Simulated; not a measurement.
# C6NBH6, PBE: a self-consistent calculation at fixed positions

Program: an electronic-structure code (development build), plane waves with its own PAW datasets. The system is an isolated atom, molecule or cluster in a periodic box.

## Input

Lengths are in Å, energies in eV and positions fractional. Keys for the starting density, mixing and convergence are left out.

```yaml
crystal:
  lattice:
    - [15.608448, 0.0, 0.0]
    - [0.0, 17.60564, 0.0]
    - [0.0, 0.0, 16.028313]
  atoms:
    - { symbol: C, position: [0.442562121, 0.507944571, 0.444499988] }
    - { symbol: C, position: [0.41974277, 0.576041625, 0.394453776] }
    - { symbol: C, position: [0.474314058, 0.629985679, 0.390213568] }
    - { symbol: "N", position: [0.554264661, 0.628599805, 0.423198609] }
    - { symbol: C, position: [0.577870294, 0.567296132, 0.47279443] }
    - { symbol: C, position: [0.525090683, 0.50451172, 0.479265374] }
    - { symbol: B, position: [0.550763627, 0.433731124, 0.538681008] }
    - { symbol: C, position: [0.576308882, 0.371103348, 0.580524881] }
    - { symbol: H, position: [0.397573848, 0.461883229, 0.449278918] }
    - { symbol: H, position: [0.359940741, 0.574195635, 0.365904296] }
    - { symbol: H, position: [0.46062631, 0.680891093, 0.350512027] }
    - { symbol: H, position: [0.640059259, 0.563251033, 0.498172228] }
    - { symbol: H, position: [0.580869014, 0.319108907, 0.557020941] }
    - { symbol: H, position: [0.59449258, 0.383564188, 0.649487973] }
kpoints:
  mp_grid: { grid: [1, 1, 1], shift: [0.0, 0.0, 0.0] }
magnetization:
  spin_polarized: false
scf:
  occupations: { method: cold, width: 0.1027 }
  lower_state_search: "off"
hamiltonian:
  pseudopotentials: { kind: paw }
  xc: pbe
basis:
  ecutwfc: 420
```

## Result

- Free energy: -2137.5005 eV per cell, -152.6786 eV per atom (its zero depends on the PAW datasets)
- Energy extrapolated to zero smearing: -2137.5005 eV per cell
- Valence electrons: 38
- k-points at the start of the run: 1
- Spin: not polarised

Electrons near each atom are the smooth valence density's integral over a sphere (radii in Å: C 1.06, N 1.02, B 1.15, H 0.66). The spheres may overlap, only waves up to 11 Å⁻¹ are summed, and the values aren't ionic charges.

| Atom | Electrons |
|---|---|
| C 1 | 4.51 |
| C 2 | 4.84 |
| C 3 | 4.99 |
| N 4 | 5.34 |
| C 5 | 4.75 |
| C 6 | 4.64 |
| B 7 | 3.41 |
| C 8 | 4.53 |
| H 9 | 0.89 |
| H 10 | 0.93 |
| H 11 | 0.84 |
| H 12 | 0.92 |
| H 13 | 0.97 |
| H 14 | 0.76 |

Long-wave Fourier components of the smooth valence density, as its integral over the cell times exp(-iG·r), in electrons:

| h k l | d, Å | Re | Im |
|---|---|---|---|
| 0 1 0 | 17.606 | -30.7 | 6.08 |
| 0 0 1 | 16.028 | -32.8 | -7.77 |
| 1 0 0 | 15.608 | -33.8 | 3.24 |
| 0 1 1 | 11.852 | 35.2 | 1.63 |
| 0 1 -1 | 11.852 | 18.5 | -11.1 |
| 1 1 0 | 11.679 | 29.2 | -7.65 |
| 1 -1 0 | 11.679 | 25.3 | 3.63 |
| 1 0 1 | 11.182 | 26.0 | 3.67 |
| 1 0 -1 | 11.182 | 32.6 | -10.5 |
| 1 1 1 | 9.439 | -30.0 | 1.58 |
| 1 1 -1 | 9.439 | -20.4 | 11.7 |
| 1 -1 1 | 9.439 | -12.5 | -8.54 |
| 1 -1 -1 | 9.439 | -32.8 | 4.26 |
| 0 2 0 | 8.803 | 14.1 | -9.15 |

This state isn't known to be the ground state.
